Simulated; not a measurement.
# Y2C2I2, a composed functional: a self-consistent calculation at fixed positions

Program: an electronic-structure code (development build), plane waves with its own PAW datasets. The cell is a known structure type with other elements put in, at an estimated volume, with no exact symmetry. It was generated, and needn't be a real material.

## Input

Lengths are in Å, energies in eV and positions fractional. Keys for the starting density, mixing and convergence are left out.

```yaml
crystal:
  lattice:
    - [0.06226709, 3.91884269, -0.04904839]
    - [3.59878932, -1.90164857, 0.01558251]
    - [0.5736885, 0.14063821, -10.43919811]
  atoms:
    - { symbol: "Y", position: [0.200677, 0.304422, 0.863456] }
    - { symbol: "Y", position: [0.884434, 0.74577, 0.141812] }
    - { symbol: C, position: [0.444594, 0.833519, 0.982689] }
    - { symbol: C, position: [0.56383, 0.140139, 0.027425] }
    - { symbol: I, position: [0.230802, 0.348516, 0.336613] }
    - { symbol: I, position: [0.834584, 0.705662, 0.662369] }
kpoints:
  mp_grid: { grid: [5, 5, 2], shift: [0.5, 0.5, 0.0] }
magnetization:
  spin_polarized: false
scf:
  occupations: { method: fermi_dirac, width: 0.0103 }
  lower_state_search: "off"
hamiltonian:
  pseudopotentials: { kind: paw }
  xc:
    exchange: { pbe: { weight: 1.0, kappa: 0.534, mu: 0.1933 } }
    correlation: lyp
basis:
  ecutwfc: 420
```

## Result

- Free energy: -23110.8075 eV per cell, -3851.8013 eV per atom (its zero depends on the PAW datasets)
- Energy extrapolated to zero smearing: -23110.8071 eV per cell
- Valence electrons: 64
- k-points at the start of the run: 26
- Spin: not polarised

Electrons near each atom are the smooth valence density's integral over a sphere (radii in Å: Y 1.40, C 1.06, I 1.40). The spheres may overlap, only waves up to 11 Å⁻¹ are summed, and the values aren't ionic charges.

| Atom | Electrons |
|---|---|
| Y 1 | 8.92 |
| Y 2 | 8.89 |
| C 3 | 4.43 |
| C 4 | 4.40 |
| I 5 | 15.17 |
| I 6 | 15.16 |

Long-wave Fourier components of the smooth valence density, as its integral over the cell times exp(-iG·r), in electrons:

| h k l | d, Å | Re | Im |
|---|---|---|---|
| 0 0 1 | 10.435 | 3.78 | -0.51 |
| 0 0 2 | 5.218 | -9.13 | -0.42 |
| 0 1 0 | 3.623 | -9.30 | 2.34 |
| 1 0 0 | 3.490 | 8.44 | -3.13 |
| 0 1 1 | 3.484 | -2.39 | 0.84 |
| 0 0 3 | 3.478 | 17.2 | 0.26 |
| 1 -1 0 | 3.402 | 20.2 | -1.02 |
| 0 1 -1 | 3.364 | 15.1 | -1.95 |
| 1 0 1 | 3.360 | -14.6 | 1.32 |
| 1 0 -1 | 3.261 | 5.29 | -2.10 |
| 1 -1 -1 | 3.240 | -13.4 | 0.03 |
| 1 -1 1 | 3.230 | -0.43 | 0.60 |
| 0 1 2 | 3.058 | 32.1 | -5.37 |
| 1 0 2 | 2.970 | 17.1 | -4.67 |

This state isn't known to be the ground state.
